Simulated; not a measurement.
# Ta2S4Sn2, PBE with spin-orbit coupling: a self-consistent calculation at fixed positions

Program: an electronic-structure code (development build), plane waves with its own PAW datasets. The cell matches entry 1537225 of the Crystallography Open Database, at 0.996 times its volume per atom.

## Input

Lengths are in Å, energies in eV and positions fractional. Keys for the starting density, mixing and convergence are left out.

```yaml
crystal:
  lattice:
    - [1.650598, 2.858915, 0.0]
    - [-1.650598, 2.858915, 0.0]
    - [0.0, 0.0, 17.410741]
  atoms:
    - { symbol: Ta, position: [0.3333, 0.3334, 0.25] }
    - { symbol: Ta, position: [0.6666, 0.6667, 0.75] }
    - { symbol: S, position: [0.0, 0.0, 0.1606] }
    - { symbol: S, position: [0.0, 0.0, 0.6606] }
    - { symbol: S, position: [0.0, 0.0, 0.3394] }
    - { symbol: S, position: [0.0, 0.0, 0.8394] }
    - { symbol: Sn, position: [0.0, 0.0, 0.0] }
    - { symbol: Sn, position: [0.0, 0.0, 0.5] }
kpoints:
  mp_grid: { grid: [6, 6, 1], shift: [0.0, 0.0, 0.5] }
magnetization:
  noncollinear: true
  spin_orbit: true
scf:
  occupations: { method: fermi_dirac }
hamiltonian:
  pseudopotentials: { kind: paw_fr }
  xc: pbe
basis:
  ecutwfc: 420
```

## Result

- Free energy: -35577.5428 eV per cell, -4447.1929 eV per atom (its zero depends on the PAW datasets)
- Energy extrapolated to zero smearing: -35577.4856 eV per cell
- Valence electrons: 78
- k-points at the start of the run: 13
- Spin: spinor wavefunctions, with every site's spin moment under 0.01 μB

Electrons near each atom are the smooth valence density's integral over a sphere (radii in Å: Ta 1.40, S 1.32, Sn 1.40). The spheres may overlap, only waves up to 11 Å⁻¹ are summed, and the values aren't ionic charges.

| Atom | Electrons |
|---|---|
| Ta 1 | 11.42 |
| Ta 2 | 11.42 |
| S 3 | 5.56 |
| S 4 | 5.56 |
| S 5 | 5.56 |
| S 6 | 5.56 |
| Sn 7 | 12.10 |
| Sn 8 | 12.10 |

Long-wave Fourier components of the smooth valence density, as its integral over the cell times exp(-iG·r), in electrons:

| h k l | d, Å | Re | Im |
|---|---|---|---|
| 0 0 2 | 8.705 | -7.30 | 0.00 |
| 0 0 4 | 4.353 | 29.0 | 0.00 |
| 0 0 6 | 2.902 | 13.1 | 0.00 |
| 0 1 0 | 2.859 | 18.9 | 0.00 |
| 1 0 0 | 2.859 | 18.9 | 0.00 |
| 1 1 0 | 2.859 | 18.9 | 0.00 |
| 0 1 1 | 2.821 | -10.5 | 0.00 |
| 0 1 -1 | 2.821 | 10.5 | 0.00 |
| 1 0 1 | 2.821 | -10.5 | 0.00 |
| 1 0 -1 | 2.821 | 10.5 | 0.00 |
| 1 1 1 | 2.821 | 10.5 | 0.00 |
| 1 1 -1 | 2.821 | -10.5 | 0.00 |
| 0 1 2 | 2.716 | 16.8 | 0.00 |
| 0 1 -2 | 2.716 | 16.8 | 0.00 |

This state isn't known to be the ground state.
